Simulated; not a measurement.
# Ru2Si2Ce2, a composed functional: a self-consistent calculation at fixed positions

Program: an electronic-structure code (development build), plane waves with its own PAW datasets. The cell is a known structure type with other elements put in, at an estimated volume. It was generated, and needn't be a real material.

## Input

Lengths are in Å, energies in eV and positions fractional. Keys for the starting density, mixing and convergence are left out.

```yaml
crystal:
  lattice:
    - [4.177556, 0.0, 0.0]
    - [0.0, 4.177556, 0.0]
    - [0.0, 0.0, 6.877439]
  atoms:
    - { symbol: Ru, position: [0.0, 0.0, 0.0] }
    - { symbol: Ru, position: [0.5, 0.5, 0.0] }
    - { symbol: Si, position: [0.0, 0.5, 0.83] }
    - { symbol: Si, position: [0.5, 0.0, 0.17] }
    - { symbol: Ce, position: [0.0, 0.5, 0.33] }
    - { symbol: Ce, position: [0.5, 0.0, 0.67] }
kpoints:
  mp_grid: { grid: [4, 4, 3], shift: [0.5, 0.5, 0.5] }
magnetization:
  spin_polarized: false
scf:
  occupations: { method: fermi_dirac }
  lower_state_search: standard
hamiltonian:
  pseudopotentials: { kind: paw }
  xc: { exchange: r2scan, correlation: pbesol }
basis:
  ecutwfc: 500
```

## Result

- Free energy: -26283.6511 eV per cell, -4380.6085 eV per atom (its zero depends on the PAW datasets)
- Energy extrapolated to zero smearing: -26283.4892 eV per cell
- Valence electrons: 64
- k-points at the start of the run: 6
- Spin: not polarised

Electrons near each atom are the smooth valence density's integral over a sphere (radii in Å: Ru 1.40, Si 1.40, Ce 1.40). The spheres may overlap, only waves up to 11 Å⁻¹ are summed, and the values aren't ionic charges.

| Atom | Electrons |
|---|---|
| Ru 1 | 15.53 |
| Ru 2 | 15.53 |
| Si 3 | 3.92 |
| Si 4 | 3.92 |
| Ce 5 | 9.34 |
| Ce 6 | 9.34 |

Long-wave Fourier components of the smooth valence density, as its integral over the cell times exp(-iG·r), in electrons:

| h k l | d, Å | Re | Im |
|---|---|---|---|
| 0 0 1 | 6.877 | 22.7 | 0.00 |
| 0 1 1 | 3.571 | 0.00 | 7.35 |
| 0 1 -1 | 3.571 | 0.00 | -7.35 |
| 1 0 1 | 3.571 | 0.00 | -7.35 |
| 1 0 -1 | 3.571 | 0.00 | 7.35 |
| 0 0 2 | 3.439 | 13.7 | 0.00 |
| 1 1 0 | 2.954 | 8.24 | 0.00 |
| 1 -1 0 | 2.954 | 8.24 | 0.00 |
| 1 1 1 | 2.714 | 20.4 | 0.00 |
| 1 1 -1 | 2.714 | 20.4 | 0.00 |
| 1 -1 1 | 2.714 | 20.4 | 0.00 |
| 1 -1 -1 | 2.714 | 20.4 | 0.00 |
| 0 1 2 | 2.655 | 0.00 | -7.12 |
| 0 1 -2 | 2.655 | 0.00 | 7.12 |

This state isn't known to be the ground state.
